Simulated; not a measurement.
# YS, a composed functional: a self-consistent calculation at fixed positions

Program: an electronic-structure code (development build), plane waves with its own PAW datasets. The cell matches entry 1539528 of the Crystallography Open Database, at 0.983 times its volume per atom.

## Input

Lengths are in Å, energies in eV and positions fractional. Keys for the starting density, mixing and convergence are left out.

```yaml
crystal:
  lattice:
    - [0.0, 2.727856, 2.727856]
    - [2.727856, 0.0, 2.727856]
    - [2.727856, 2.727856, 0.0]
  atoms:
    - { symbol: "Y", position: [0.5, 0.5, 0.5] }
    - { symbol: S, position: [0.0, 0.0, 0.0] }
kpoints:
  mp_grid: { grid: [6, 6, 6], shift: [0.0, 0.0, 0.0] }
magnetization:
  spin_polarized: false
scf:
  occupations: { method: methfessel_paxton, width: 0.0105 }
  lower_state_search: "off"
hamiltonian:
  pseudopotentials: { kind: paw }
  xc: { exchange: rpbe, correlation: pbe }
basis:
  ecutwfc: 420
```

## Result

- Free energy: -4764.8792 eV per cell, -2382.4396 eV per atom (its zero depends on the PAW datasets)
- Energy extrapolated to zero smearing: -4764.8792 eV per cell
- Valence electrons: 17
- k-points at the start of the run: 16
- Spin: not polarised

Electrons near each atom are the smooth valence density's integral over a sphere (radii in Å: Y 1.40, S 1.32). The spheres may overlap, only waves up to 11 Å⁻¹ are summed, and the values aren't ionic charges.

| Atom | Electrons |
|---|---|
| Y 1 | 9.01 |
| S 2 | 5.57 |

Long-wave Fourier components of the smooth valence density, as its integral over the cell times exp(-iG·r), in electrons:

| h k l | d, Å | Re | Im |
|---|---|---|---|
| 0 0 1 | 3.150 | -2.67 | 0.00 |
| 0 1 0 | 3.150 | -2.67 | 0.00 |
| 1 0 0 | 3.150 | -2.67 | 0.00 |
| 1 1 1 | 3.150 | -2.67 | 0.00 |
| 0 1 1 | 2.728 | 6.90 | 0.00 |
| 1 0 1 | 2.728 | 6.90 | 0.00 |
| 1 1 0 | 2.728 | 6.90 | 0.00 |
| 0 1 -1 | 1.929 | 3.29 | 0.00 |
| 1 0 -1 | 1.929 | 3.29 | 0.00 |
| 1 1 2 | 1.929 | 3.29 | 0.00 |
| 1 2 1 | 1.929 | 3.29 | 0.00 |
| 1 -1 0 | 1.929 | 3.29 | 0.00 |
| 2 1 1 | 1.929 | 3.29 | 0.00 |
| 0 1 2 | 1.645 | -1.61 | 0.00 |

This state isn't known to be the ground state.
